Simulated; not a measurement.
# SnLuAuEuSi2Al2, PBE: a self-consistent calculation at fixed positions

Program: an electronic-structure code (development build), plane waves with its own PAW datasets. The cell is a stack of two films. It was generated, and needn't be a real material.

## Input

Lengths are in Å, energies in eV and positions fractional. Keys for the starting density, mixing and convergence are left out.

```yaml
crystal:
  lattice:
    - [7.639887, -0.061095, -0.120064]
    - [-0.634741, -4.332288, -0.049739]
    - [-0.094923, 0.084499, 6.166904]
  atoms:
    - { symbol: Sn, position: [0.842033, 0.81429, 0.099666] }
    - { symbol: Lu, position: [0.568197, 0.178565, 0.261574] }
    - { symbol: Au, position: [0.199039, 0.995557, 0.175093] }
    - { symbol: Eu, position: [0.392255, 0.643414, 0.720977] }
    - { symbol: Si, position: [0.651867, 0.132853, 0.909626] }
    - { symbol: Si, position: [0.140987, 0.112558, 0.546335] }
    - { symbol: Al, position: [0.040375, 0.145946, 0.889271] }
    - { symbol: Al, position: [0.789502, 0.14392, 0.522588] }
kpoints:
  mp_grid: { grid: [3, 4, 3], shift: [0.0, 0.0, 0.0] }
magnetization:
  spin_polarized: false
scf:
  occupations: { method: fermi_dirac }
  lower_state_search: "off"
hamiltonian:
  pseudopotentials: { kind: paw }
  xc: pbe
basis:
  ecutwfc: 420
```

## Result

- Free energy: -45008.0733 eV per cell, -5626.0092 eV per atom (its zero depends on the PAW datasets)
- Energy extrapolated to zero smearing: -45007.5835 eV per cell
- Valence electrons: 89
- k-points at the start of the run: 19
- Spin: not polarised

Electrons near each atom are the smooth valence density's integral over a sphere (radii in Å: Sn 1.40, Lu 1.40, Au 1.40, Eu 1.40, Si 1.40, Al 1.40). The spheres may overlap, only waves up to 11 Å⁻¹ are summed, and the values aren't ionic charges.

| Atom | Electrons |
|---|---|
| Sn 1 | 12.47 |
| Lu 2 | 23.28 |
| Au 3 | 18.02 |
| Eu 4 | 14.69 |
| Si 5 | 3.61 |
| Si 6 | 3.39 |
| Al 7 | 2.54 |
| Al 8 | 2.18 |

Long-wave Fourier components of the smooth valence density, as its integral over the cell times exp(-iG·r), in electrons:

| h k l | d, Å | Re | Im |
|---|---|---|---|
| 1 0 0 | 7.565 | -17.5 | -4.07 |
| 0 0 1 | 6.163 | 12.3 | -26.2 |
| 1 0 -1 | 4.861 | -0.30 | 1.43 |
| 1 0 1 | 4.699 | 16.8 | 5.19 |
| 0 1 0 | 4.336 | 25.1 | -3.86 |
| 1 -1 0 | 4.007 | -1.27 | -14.7 |
| 2 0 0 | 3.782 | -1.09 | -6.50 |
| 0 1 -1 | 3.593 | 28.1 | 34.5 |
| 1 1 0 | 3.557 | 11.0 | 11.2 |
| 0 1 1 | 3.502 | -9.15 | -20.4 |
| 1 -1 1 | 3.370 | -26.0 | -2.18 |
| 1 -1 -1 | 3.349 | 42.2 | -13.4 |
| 2 0 -1 | 3.275 | 16.6 | 0.26 |
| 2 0 1 | 3.175 | -31.4 | 3.35 |

This state isn't known to be the ground state.
